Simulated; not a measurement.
# Sb2Se2I2, PBE0: a self-consistent calculation at fixed positions

Program: an electronic-structure code (development build), plane waves with its own PAW datasets. The cell is a known structure type with other elements put in, at an estimated volume. It was generated, and needn't be a real material.

## Input

Lengths are in Å, energies in eV and positions fractional. Keys for the starting density, mixing and convergence are left out.

```yaml
crystal:
  lattice:
    - [7.493657, 0.0, 0.0]
    - [0.404994, 5.904942, 3.891792]
    - [-1.166278, -1.005477, 3.891792]
  atoms:
    - { symbol: Sb, position: [0.75337, 0.51507, 0.61913] }
    - { symbol: Sb, position: [0.24663, 0.48493, 0.38087] }
    - { symbol: Se, position: [0.09445, 0.25352, 0.92048] }
    - { symbol: Se, position: [0.90555, 0.74648, 0.07952] }
    - { symbol: I, position: [0.63647, 0.20036, 0.21804] }
    - { symbol: I, position: [0.36353, 0.79964, 0.78196] }
kpoints:
  mp_grid: { grid: [2, 2, 3], shift: [0, 0, 0] }
magnetization:
  spin_polarized: false
scf:
  occupations: { method: fermi_dirac, width: 0.0836 }
hamiltonian:
  pseudopotentials: { kind: paw }
  xc: pbe0
basis:
  ecutwfc: 420
```

## Result

The hybrid ran on the mesh above. Its free energy and density were then corrected to a 3×3×5 mesh, by adding the change that a PBE run showed between the two meshes.

- Free energy: -38951.4639 eV per cell, -6491.9107 eV per atom (its zero depends on the PAW datasets)
- Valence electrons: 96
- k-points at the start of the run: 8
- Spin: not polarised

Electrons near each atom are the smooth valence density's integral over a sphere (radii in Å: Sb 1.40, Se 1.40, I 1.40). The spheres may overlap, only waves up to 11 Å⁻¹ are summed, and the values aren't ionic charges.

| Atom | Electrons |
|---|---|
| Sb 1 | 12.72 |
| Sb 2 | 12.72 |
| Se 3 | 14.82 |
| Se 4 | 14.82 |
| I 5 | 15.05 |
| I 6 | 15.05 |

Long-wave Fourier components of the smooth valence density, as the integral over the cell of the density times exp(-iG·r), in electrons:

| h k l | d, Å | Re | Im |
|---|---|---|---|
| 1 0 0 | 7.114 | 5.06 | 0.00 |
| 0 1 0 | 6.691 | -17.3 | 0.00 |
| 1 1 0 | 5.291 | -4.15 | 0.00 |
| 1 -1 0 | 4.542 | -8.34 | 0.00 |
| 1 0 -1 | 3.892 | 4.06 | 0.00 |
| 0 1 1 | 3.892 | 4.06 | 0.00 |
| 0 0 1 | 3.803 | 11.4 | 0.00 |
| 1 -1 -1 | 3.800 | 11.4 | 0.00 |
| 2 0 0 | 3.557 | -14.0 | 0.00 |
| 2 1 0 | 3.359 | -24.8 | 0.00 |
| 0 2 0 | 3.345 | -22.4 | 0.00 |
| 1 2 0 | 3.221 | 6.66 | 0.00 |
| 1 1 1 | 3.126 | 30.8 | 0.00 |
| 2 0 -1 | 3.125 | 30.8 | 0.00 |

This state isn't known to be the ground state.
